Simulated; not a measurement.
# Pt2Al4, r2SCAN: a self-consistent calculation at fixed positions

Program: an electronic-structure code (development build), plane waves with its own PAW datasets. The cell is disordered. It was generated, and needn't be a real material.

## Input

Lengths are in Å, energies in eV and positions fractional. Keys for the starting density, mixing and convergence are left out.

```yaml
crystal:
  lattice:
    - [4.483394, -0.582218, 0.469532]
    - [0.451678, 4.757657, 0.096323]
    - [-0.456601, 0.649732, 5.015179]
  atoms:
    - { symbol: Pt, position: [0.578275, 0.530646, 0.155277] }
    - { symbol: Pt, position: [0.072936, 0.297063, 0.38976] }
    - { symbol: Al, position: [0.60601, 0.395114, 0.671187] }
    - { symbol: Al, position: [0.37528, 0.907492, 0.680852] }
    - { symbol: Al, position: [0.86877, 0.996687, 0.015056] }
    - { symbol: Al, position: [0.104469, 0.468127, 0.86899] }
kpoints:
  mp_grid: { grid: [4, 4, 4], shift: [0.5, 0.5, 0.5] }
magnetization:
  spin_polarized: false
scf:
  occupations: { method: gaussian, width: 0.0257 }
  lower_state_search: "off"
hamiltonian:
  pseudopotentials: { kind: paw }
  xc: r2scan
basis:
  ecutwfc: 500
```

## Result

- Free energy: -27236.4754 eV per cell, -4539.4126 eV per atom (its zero depends on the PAW datasets)
- Energy extrapolated to zero smearing: -27236.4749 eV per cell
- Valence electrons: 48
- k-points at the start of the run: 32
- Spin: not polarised

Electrons near each atom are the smooth valence density's integral over a sphere (radii in Å: Pt 1.40, Al 1.40). The spheres may overlap, only waves up to 11 Å⁻¹ are summed, and the values aren't ionic charges.

| Atom | Electrons |
|---|---|
| Pt 1 | 17.08 |
| Pt 2 | 17.06 |
| Al 3 | 2.44 |
| Al 4 | 2.09 |
| Al 5 | 2.07 |
| Al 6 | 2.45 |

Long-wave Fourier components of the smooth valence density, as its integral over the cell times exp(-iG·r), in electrons:

| h k l | d, Å | Re | Im |
|---|---|---|---|
| 0 0 1 | 5.029 | -1.83 | -17.8 |
| 0 1 0 | 4.731 | -18.5 | -11.5 |
| 1 0 0 | 4.543 | 0.20 | 0.46 |
| 0 1 1 | 3.712 | -9.45 | 22.9 |
| 1 0 1 | 3.373 | -11.1 | 8.75 |
| 1 0 -1 | 3.369 | -14.6 | 6.20 |
| 1 -1 0 | 3.331 | 12.8 | 8.41 |
| 0 1 -1 | 3.229 | 1.47 | -1.29 |
| 1 1 0 | 3.226 | 1.44 | -15.6 |
| 1 -1 -1 | 2.909 | 0.21 | 0.98 |
| 1 1 1 | 2.841 | -0.34 | 0.50 |
| 1 -1 1 | 2.661 | 7.81 | -17.3 |
| 1 1 -1 | 2.604 | 18.2 | 3.90 |
| 0 0 2 | 2.514 | -1.71 | 0.47 |

This state isn't known to be the ground state.
